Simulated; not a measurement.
# GdB6, PBE +U: a self-consistent calculation at fixed positions

Program: an electronic-structure code (development build), plane waves with its own PAW datasets. The cell matches entry 1009053 of the Crystallography Open Database, at 1.026 times its volume per atom.

## Input

Lengths are in Å, energies in eV and positions fractional. Keys for the starting density, mixing and convergence are left out.

```yaml
crystal:
  lattice:
    - [4.14739419, 0.0, 0.0]
    - [0.0, 4.14739419, 0.0]
    - [0.0, 0.0, 4.14739419]
  atoms:
    - { symbol: Gd, position: [0.0, 0.0, 0.0] }
    - { symbol: B, position: [0.207, 0.5, 0.5] }
    - { symbol: B, position: [0.5, 0.207, 0.5] }
    - { symbol: B, position: [0.793, 0.5, 0.5] }
    - { symbol: B, position: [0.5, 0.793, 0.5] }
    - { symbol: B, position: [0.5, 0.5, 0.207] }
    - { symbol: B, position: [0.5, 0.5, 0.793] }
kpoints:
  mp_grid: { grid: [4, 4, 4], shift: [0.0, 0.0, 0.0] }
magnetization:
  spin_polarized: true
scf:
  occupations: { method: fermi_dirac }
hamiltonian:
  pseudopotentials: { kind: paw }
  xc: pbe
  hubbard:
    projectors: all-electron-ortho-atomic
    sites: [{ species: Gd, l: f, u_eff: 5.19 }]
basis:
  ecutwfc: 420
```

## Result

- Free energy: -10270.3049 eV per cell, -1467.1864 eV per atom (its zero depends on the PAW datasets)
- Energy extrapolated to zero smearing: -10270.2851 eV per cell
- Valence electrons: 36
- k-points at the start of the run: 36 (the crystal's symmetry wasn't imposed)
- Spin: collinear
- Total spin moment of the cell: about 7.1 μB

Electrons near each atom are the smooth valence density's integral over a sphere (radii in Å: Gd 1.40, B 1.15). The spheres may overlap, only waves up to 11 Å⁻¹ are summed, and the values aren't ionic charges. The spin moments are the program's own, from other spheres that don't overlap.

| Atom | Electrons | Spin moment, μB |
|---|---|---|
| Gd 1 | 15.54 | 7.04 |
| B 2 | 3.65 | 0.00 |
| B 3 | 3.65 | 0.00 |
| B 4 | 3.65 | 0.00 |
| B 5 | 3.65 | 0.00 |
| B 6 | 3.65 | 0.00 |
| B 7 | 3.65 | 0.00 |

Eigenvalues of the Hubbard occupation matrices (spin up; spin down):

- Gd 1 4f: 1.00 1.00 1.00 1.00 1.00 1.00 1.00; 0.01 0.01 0.01 0.01 0.01 0.01 0.01

Long-wave Fourier components of the smooth valence density, as its integral over the cell times exp(-iG·r), in electrons:

| h k l | d, Å | Re | Im |
|---|---|---|---|
| 0 0 1 | 4.147 | 5.85 | 0.00 |
| 0 1 0 | 4.147 | 5.85 | 0.00 |
| 1 0 0 | 4.147 | 5.85 | 0.00 |
| 0 1 1 | 2.933 | 11.4 | 0.00 |
| 0 1 -1 | 2.933 | 11.4 | 0.00 |
| 1 0 1 | 2.933 | 11.4 | 0.00 |
| 1 0 -1 | 2.933 | 11.4 | 0.00 |
| 1 1 0 | 2.933 | 11.4 | 0.00 |
| 1 -1 0 | 2.933 | 11.4 | 0.00 |
| 1 1 1 | 2.394 | 9.79 | 0.00 |
| 1 1 -1 | 2.394 | 9.79 | 0.00 |
| 1 -1 1 | 2.394 | 9.79 | 0.00 |
| 1 -1 -1 | 2.394 | 9.79 | 0.00 |
| 0 0 2 | 2.074 | 8.31 | 0.00 |

This state isn't known to be the ground state.
